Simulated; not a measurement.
# Ca6As6, PBE: a self-consistent calculation at fixed positions

Program: an electronic-structure code (development build), plane waves with its own PAW datasets. The cell is strained, with displaced atoms. It was generated, and needn't be a real material.

## Input

Lengths are in Å, energies in eV and positions fractional. Keys for the starting density, mixing and convergence are left out.

```yaml
crystal:
  lattice:
    - [7.996863, -0.0044, -0.102523]
    - [-4.002242, 6.748461, 0.148911]
    - [-0.077251, 0.084961, 6.105767]
  atoms:
    - { symbol: Ca, position: [0.647412, 0.998449, 0.475522] }
    - { symbol: Ca, position: [0.340323, 0.37078, 0.485358] }
    - { symbol: Ca, position: [0.98217, 0.641001, 0.49799] }
    - { symbol: As, position: [0.996126, 0.039819, 0.299055] }
    - { symbol: As, position: [0.031286, 0.021308, 0.660634] }
    - { symbol: As, position: [0.322373, 0.65146, 0.209809] }
    - { symbol: As, position: [0.333693, 0.664527, 0.802779] }
    - { symbol: As, position: [0.622892, 0.303752, 0.245529] }
    - { symbol: As, position: [0.669089, 0.345567, 0.801249] }
    - { symbol: Ca, position: [0.304552, 0.01236, 0.982068] }
    - { symbol: Ca, position: [0.670419, 0.669581, 0.985884] }
    - { symbol: Ca, position: [0.975161, 0.285258, 0.959674] }
kpoints:
  mp_grid: { grid: [3, 3, 3], shift: [0.0, 0.0, 0.0] }
magnetization:
  spin_polarized: false
scf:
  occupations: { method: fermi_dirac }
  lower_state_search: "off"
hamiltonian:
  pseudopotentials: { kind: paw }
  xc: pbe
basis:
  ecutwfc: 420
```

## Result

- Free energy: -40049.6732 eV per cell, -3337.4728 eV per atom (its zero depends on the PAW datasets)
- Energy extrapolated to zero smearing: -40049.6620 eV per cell
- Valence electrons: 150
- k-points at the start of the run: 14
- Spin: not polarised

Electrons near each atom are the smooth valence density's integral over a sphere (radii in Å: Ca 1.40, As 1.40). The spheres may overlap, only waves up to 11 Å⁻¹ are summed, and the values aren't ionic charges.

| Atom | Electrons |
|---|---|
| Ca 1 | 8.45 |
| Ca 2 | 8.53 |
| Ca 3 | 8.38 |
| As 4 | 14.32 |
| As 5 | 14.34 |
| As 6 | 14.11 |
| As 7 | 14.11 |
| As 8 | 14.05 |
| As 9 | 14.06 |
| Ca 10 | 8.44 |
| Ca 11 | 8.46 |
| Ca 12 | 8.47 |

Long-wave Fourier components of the smooth valence density, as the integral over the cell of the density times exp(-iG·r), in electrons:

| h k l | d, Å | Re | Im |
|---|---|---|---|
| 1 -1 0 | 6.879 | 3.68 | 3.21 |
| 1 0 0 | 6.876 | -2.08 | -3.71 |
| 0 1 0 | 6.744 | -0.64 | -7.64 |
| 0 0 1 | 6.102 | 0.95 | -0.85 |
| 1 -1 -1 | 4.650 | -15.4 | 1.38 |
| 0 1 1 | 4.590 | -14.9 | -0.44 |
| 1 0 -1 | 4.581 | -14.1 | -4.45 |
| 1 0 1 | 4.547 | -13.4 | 2.06 |
| 1 -1 1 | 4.485 | -8.10 | -0.83 |
| 0 1 -1 | 4.463 | -8.82 | 5.84 |
| 2 -1 0 | 3.998 | 49.4 | 2.24 |
| 1 -2 0 | 3.920 | 46.6 | 4.93 |
| 1 1 0 | 3.918 | 50.5 | -2.27 |
| 2 -2 0 | 3.440 | -7.47 | 3.88 |

This state isn't known to be the ground state.
